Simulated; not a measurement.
# Mg2Se6P2AuF5Cu, PBE: a self-consistent calculation at fixed positions

Program: an electronic-structure code (development build), plane waves with its own PAW datasets. The cell is a stack of two films. It was generated, and needn't be a real material.

## Input

Lengths are in Å, energies in eV and positions fractional. Keys for the starting density, mixing and convergence are left out.

```yaml
crystal:
  lattice:
    - [7.866744, 0.077434, -0.000664]
    - [-0.353318, 6.062604, 0.047416]
    - [-0.000703, 0.064367, 8.205325]
  atoms:
    - { symbol: Mg, position: [0.189609, 0.322166, 0.217368] }
    - { symbol: Mg, position: [0.0616, 0.820316, 0.43694] }
    - { symbol: Se, position: [0.988804, 0.650169, 0.099466] }
    - { symbol: Se, position: [0.882605, 0.155471, 0.323079] }
    - { symbol: Se, position: [0.754922, 0.651252, 0.539084] }
    - { symbol: Se, position: [0.264925, 0.496736, 0.55181] }
    - { symbol: Se, position: [0.38272, 0.976737, 0.338394] }
    - { symbol: Se, position: [0.498738, 0.48919, 0.10825] }
    - { symbol: P, position: [0.833961, 0.316021, 0.578134] }
    - { symbol: P, position: [0.432813, 0.812453, 0.070233] }
    - { symbol: Au, position: [0.556539, 0.832086, 0.706417] }
    - { symbol: F, position: [0.550085, 0.989912, 0.911888] }
    - { symbol: F, position: [0.186724, 0.708148, 0.772907] }
    - { symbol: F, position: [0.877268, 0.36159, 0.836181] }
    - { symbol: F, position: [0.556299, 0.538059, 0.821147] }
    - { symbol: F, position: [0.198563, 0.167999, 0.870903] }
    - { symbol: Cu, position: [0.063625, 0.344965, 0.712525] }
kpoints:
  mp_grid: { grid: [3, 3, 3], shift: [0.5, 0.0, 0.5] }
magnetization:
  spin_polarized: false
scf:
  occupations: { method: fermi_dirac }
  lower_state_search: "off"
hamiltonian:
  pseudopotentials: { kind: paw }
  xc: pbe
basis:
  ecutwfc: 420
```

## Result

- Free energy: -61982.6918 eV per cell, -3646.0407 eV per atom (its zero depends on the PAW datasets)
- Energy extrapolated to zero smearing: -61982.5248 eV per cell
- Valence electrons: 199
- k-points at the start of the run: 14
- Spin: not polarised

Electrons near each atom are the smooth valence density's integral over a sphere (radii in Å: Mg 1.40, Se 1.40, P 1.39, Au 1.40, F 0.96, Cu 1.40). The spheres may overlap, only waves up to 11 Å⁻¹ are summed, and the values aren't ionic charges.

| Atom | Electrons |
|---|---|
| Mg 1 | 8.76 |
| Mg 2 | 8.80 |
| Se 3 | 14.65 |
| Se 4 | 14.96 |
| Se 5 | 15.19 |
| Se 6 | 14.88 |
| Se 7 | 14.85 |
| Se 8 | 15.04 |
| P 9 | 4.70 |
| P 10 | 4.65 |
| Au 11 | 17.96 |
| F 12 | 6.73 |
| F 13 | 6.54 |
| F 14 | 6.67 |
| F 15 | 6.65 |
| F 16 | 6.61 |
| Cu 17 | 19.28 |

Long-wave Fourier components of the smooth valence density, as its integral over the cell times exp(-iG·r), in electrons:

| h k l | d, Å | Re | Im |
|---|---|---|---|
| 0 0 1 | 8.205 | -17.1 | 13.4 |
| 1 0 0 | 7.858 | 6.53 | -13.7 |
| 0 1 0 | 6.065 | -27.7 | 9.70 |
| 1 0 1 | 5.677 | -16.8 | -5.82 |
| 1 0 -1 | 5.673 | -7.73 | 2.42 |
| 1 -1 0 | 4.918 | -5.84 | 31.2 |
| 0 1 1 | 4.914 | -11.6 | -23.6 |
| 0 1 -1 | 4.841 | -0.40 | 10.8 |
| 1 1 0 | 4.693 | -26.4 | -23.8 |
| 1 -1 -1 | 4.241 | 29.4 | -6.91 |
| 1 -1 1 | 4.195 | -28.6 | -18.5 |
| 0 0 2 | 4.102 | -20.9 | -9.41 |
| 1 1 1 | 4.096 | 24.6 | -20.2 |
| 1 1 -1 | 4.052 | -15.2 | 26.8 |

This state isn't known to be the ground state.
